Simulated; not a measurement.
# Ag2Se2K2, PBE: a self-consistent calculation at fixed positions

Program: an electronic-structure code (development build), plane waves with its own PAW datasets. The cell matches entry 1509424 of the Crystallography Open Database, at 1.020 times its volume per atom.

## Input

Lengths are in Å, energies in eV and positions fractional. Keys for the starting density, mixing and convergence are left out.

```yaml
crystal:
  lattice:
    - [4.550253, 0.0, 0.0]
    - [0.0, 4.550253, 0.0]
    - [0.0, 0.0, 7.6408]
  atoms:
    - { symbol: Ag, position: [0.0, 0.0, 0.0] }
    - { symbol: Ag, position: [0.5, 0.5, 0.0] }
    - { symbol: Se, position: [0.0, 0.5, 0.2158] }
    - { symbol: Se, position: [0.5, 0.0, 0.7842] }
    - { symbol: K, position: [0.0, 0.5, 0.6579] }
    - { symbol: K, position: [0.5, 0.0, 0.3421] }
kpoints:
  mp_grid: { grid: [4, 4, 3], shift: [0.5, 0.5, 0.5] }
magnetization:
  spin_polarized: false
scf:
  occupations: { method: methfessel_paxton, width: 0.1789 }
  lower_state_search: "off"
hamiltonian:
  pseudopotentials: { kind: paw }
  xc: pbe
basis:
  ecutwfc: 420
```

## Result

- Free energy: -29198.8517 eV per cell, -4866.4753 eV per atom (its zero depends on the PAW datasets)
- Energy extrapolated to zero smearing: -29198.8517 eV per cell
- Valence electrons: 88
- k-points at the start of the run: 6
- Spin: not polarised

Electrons near each atom are the smooth valence density's integral over a sphere (radii in Å: Ag 1.40, Se 1.40, K 1.40). The spheres may overlap, only waves up to 11 Å⁻¹ are summed, and the values aren't ionic charges.

| Atom | Electrons |
|---|---|
| Ag 1 | 17.97 |
| Ag 2 | 17.97 |
| Se 3 | 14.97 |
| Se 4 | 14.97 |
| K 5 | 7.85 |
| K 6 | 7.85 |

Long-wave Fourier components of the smooth valence density, as the integral over the cell of the density times exp(-iG·r), in electrons:

| h k l | d, Å | Re | Im |
|---|---|---|---|
| 0 0 1 | 7.641 | 33.2 | 0.00 |
| 0 1 1 | 3.909 | 0.00 | 14.4 |
| 0 1 -1 | 3.909 | 0.00 | -14.4 |
| 1 0 1 | 3.909 | 0.00 | -14.4 |
| 1 0 -1 | 3.909 | 0.00 | 14.4 |
| 0 0 2 | 3.820 | 1.41 | 0.00 |
| 1 1 0 | 3.217 | -7.00 | 0.00 |
| 1 -1 0 | 3.217 | -7.00 | 0.00 |
| 1 1 1 | 2.965 | 26.1 | 0.00 |
| 1 1 -1 | 2.965 | 26.1 | 0.00 |
| 1 -1 1 | 2.965 | 26.1 | 0.00 |
| 1 -1 -1 | 2.965 | 26.1 | 0.00 |
| 0 1 2 | 2.926 | 0.00 | 17.9 |
| 0 1 -2 | 2.926 | 0.00 | -17.9 |

This state isn't known to be the ground state.
